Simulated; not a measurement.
# Cr4S4, r2SCAN: a self-consistent calculation at fixed positions

Program: an electronic-structure code (development build), plane waves with its own PAW datasets. The cell is a known structure type with other elements put in, at an estimated volume. It was generated, and needn't be a real material.

## Input

Lengths are in Å, energies in eV and positions fractional. Keys for the starting density, mixing and convergence are left out.

```yaml
crystal:
  lattice:
    - [1.868878, 3.236991, 0.0]
    - [-1.868878, 3.236991, 0.0]
    - [0.0, 0.0, 12.210917]
  atoms:
    - { symbol: Cr, position: [0.0, 0.0, 0.0], spin: 3.0 }
    - { symbol: Cr, position: [0.0, 0.0, 0.5], spin: 3.0 }
    - { symbol: Cr, position: [0.33333, 0.33334, 0.25], spin: 3.0 }
    - { symbol: Cr, position: [0.66666, 0.66667, 0.75], spin: 3.0 }
    - { symbol: S, position: [0.0, 0.0, 0.1875] }
    - { symbol: S, position: [0.0, 0.0, 0.6875] }
    - { symbol: S, position: [0.33333, 0.33334, 0.4375] }
    - { symbol: S, position: [0.66666, 0.66667, 0.9375] }
kpoints:
  mp_grid: { grid: [6, 6, 2], shift: [0.0, 0.0, 0.0] }
magnetization:
  spin_polarized: true
scf:
  occupations: { method: fermi_dirac, width: 0.0323 }
hamiltonian:
  pseudopotentials: { kind: paw }
  xc: r2scan
basis:
  ecutwfc: 500
```

## Result

- Free energy: -17159.1086 eV per cell, -2144.8886 eV per atom (its zero depends on the PAW datasets)
- Energy extrapolated to zero smearing: -17159.0895 eV per cell
- Valence electrons: 80
- k-points at the start of the run: 14
- Spin: collinear
- Total spin moment of the cell: about -0.1 μB

Electrons near each atom are the smooth valence density's integral over a sphere (radii in Å: Cr 1.40, S 1.32). The spheres may overlap, only waves up to 11 Å⁻¹ are summed, and the values aren't ionic charges. The spin moments are the program's own, from other spheres that don't overlap.

| Atom | Electrons | Spin moment, μB |
|---|---|---|
| Cr 1 | 13.49 | 3.00 |
| Cr 2 | 13.49 | 3.00 |
| Cr 3 | 13.49 | -3.02 |
| Cr 4 | 13.49 | -3.02 |
| S 5 | 5.69 | 0.06 |
| S 6 | 5.69 | 0.06 |
| S 7 | 5.69 | -0.06 |
| S 8 | 5.69 | -0.06 |

Long-wave Fourier components of the smooth valence density, as the integral over the cell of the density times exp(-iG·r), in electrons:

| h k l | d, Å | Re | Im |
|---|---|---|---|
| 0 1 0 | 3.237 | 12.8 | 0.00 |
| 1 1 0 | 3.237 | 12.8 | 0.00 |
| 1 0 0 | 3.237 | 12.8 | 0.00 |
| 0 1 1 | 3.129 | -18.6 | 4.58 |
| 0 1 -1 | 3.129 | 18.6 | 4.58 |
| 1 0 1 | 3.129 | -18.6 | 4.58 |
| 1 0 -1 | 3.129 | 18.6 | 4.58 |
| 1 1 1 | 3.129 | 18.6 | -4.58 |
| 1 1 -1 | 3.129 | -18.6 | -4.58 |
| 0 0 4 | 3.053 | 37.8 | 11.0 |
| 0 1 2 | 2.860 | 22.1 | -5.16 |
| 0 1 -2 | 2.860 | 22.1 | 5.16 |
| 1 1 2 | 2.860 | 22.1 | -5.16 |
| 1 1 -2 | 2.860 | 22.1 | 5.16 |

A later search on this cell and these settings reached a state 18 meV per atom lower, so the state above isn't the ground state.
